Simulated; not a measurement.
# O6Ti2La2, r2SCAN +U: a self-consistent calculation at fixed positions

Program: an electronic-structure code (development build), plane waves with its own PAW datasets. The cell is a known structure type with other elements put in, at an estimated volume. It was generated, and needn't be a real material.

## Input

Lengths are in Å, energies in eV and positions fractional. Keys for the starting density, mixing and convergence are left out.

```yaml
crystal:
  lattice:
    - [3.8195858, 3.8195858, 0.0]
    - [0.0, 3.8195858, 3.8195858]
    - [3.8195858, 0.0, 3.8195858]
  atoms:
    - { symbol: O, position: [0.25, 0.75, 0.25] }
    - { symbol: O, position: [0.75, 0.25, 0.75] }
    - { symbol: O, position: [0.25, 0.25, 0.75] }
    - { symbol: O, position: [0.75, 0.75, 0.25] }
    - { symbol: O, position: [0.25, 0.75, 0.75] }
    - { symbol: O, position: [0.75, 0.25, 0.25] }
    - { symbol: Ti, position: [0.0, 0.0, 0.0] }
    - { symbol: Ti, position: [0.5, 0.5, 0.5] }
    - { symbol: La, position: [0.25, 0.25, 0.25] }
    - { symbol: La, position: [0.75, 0.75, 0.75] }
kpoints:
  mp_grid: { grid: [4, 4, 4], shift: [0.0, 0.0, 0.0] }
magnetization:
  spin_polarized: true
scf:
  occupations: { method: fermi_dirac }
hamiltonian:
  pseudopotentials: { kind: paw }
  xc: r2scan
  hubbard:
    projectors: all-electron-ortho-atomic
    sites:
      - { species: Ti, l: d, u_eff: 6.86 }
      - { species: O, l: p, u_eff: 4.05 }
basis:
  ecutwfc: 500
```

## Result

- Free energy: -20948.7517 eV per cell, -2094.8752 eV per atom (its zero depends on the PAW datasets)
- Energy extrapolated to zero smearing: -20948.7517 eV per cell
- Valence electrons: 82
- k-points at the start of the run: 36 (the crystal's symmetry wasn't imposed)
- Spin: collinear
- Total spin moment of the cell: about 2.0 μB

Electrons near each atom are the smooth valence density's integral over a sphere (radii in Å: O 0.95, Ti 1.40, La 1.40). The spheres may overlap, only waves up to 11 Å⁻¹ are summed, and the values aren't ionic charges. The spin moments are the program's own, from other spheres that don't overlap.

| Atom | Electrons | Spin moment, μB |
|---|---|---|
| O 1 | 5.95 | 0.01 |
| O 2 | 5.95 | 0.01 |
| O 3 | 5.95 | 0.01 |
| O 4 | 5.95 | 0.01 |
| O 5 | 5.95 | 0.00 |
| O 6 | 5.95 | 0.00 |
| Ti 7 | 12.58 | 0.67 |
| Ti 8 | 12.58 | 0.67 |
| La 9 | 8.07 | 0.01 |
| La 10 | 8.07 | 0.01 |

Long-wave Fourier components of the smooth valence density, as its integral over the cell times exp(-iG·r), in electrons:

| h k l | d, Å | Re | Im |
|---|---|---|---|
| 0 1 1 | 3.820 | 16.2 | 0.00 |
| 1 0 1 | 3.820 | 16.2 | 0.00 |
| 1 1 0 | 3.820 | 16.2 | 0.00 |
| 0 1 -1 | 2.701 | 11.3 | 0.00 |
| 1 0 -1 | 2.701 | 11.2 | 0.00 |
| 1 1 2 | 2.701 | 11.2 | 0.00 |
| 1 2 1 | 2.701 | 11.2 | 0.00 |
| 1 -1 0 | 2.701 | 11.2 | 0.00 |
| 2 1 1 | 2.701 | 11.0 | 0.00 |
| 1 0 2 | 2.303 | -0.14 | 0.00 |
| 1 1 -1 | 2.303 | -0.14 | 0.00 |
| 1 2 0 | 2.303 | -0.14 | 0.00 |
| 1 -1 1 | 2.303 | -0.14 | 0.00 |
| 0 1 2 | 2.303 | 0.13 | 0.00 |

This state isn't known to be the ground state.
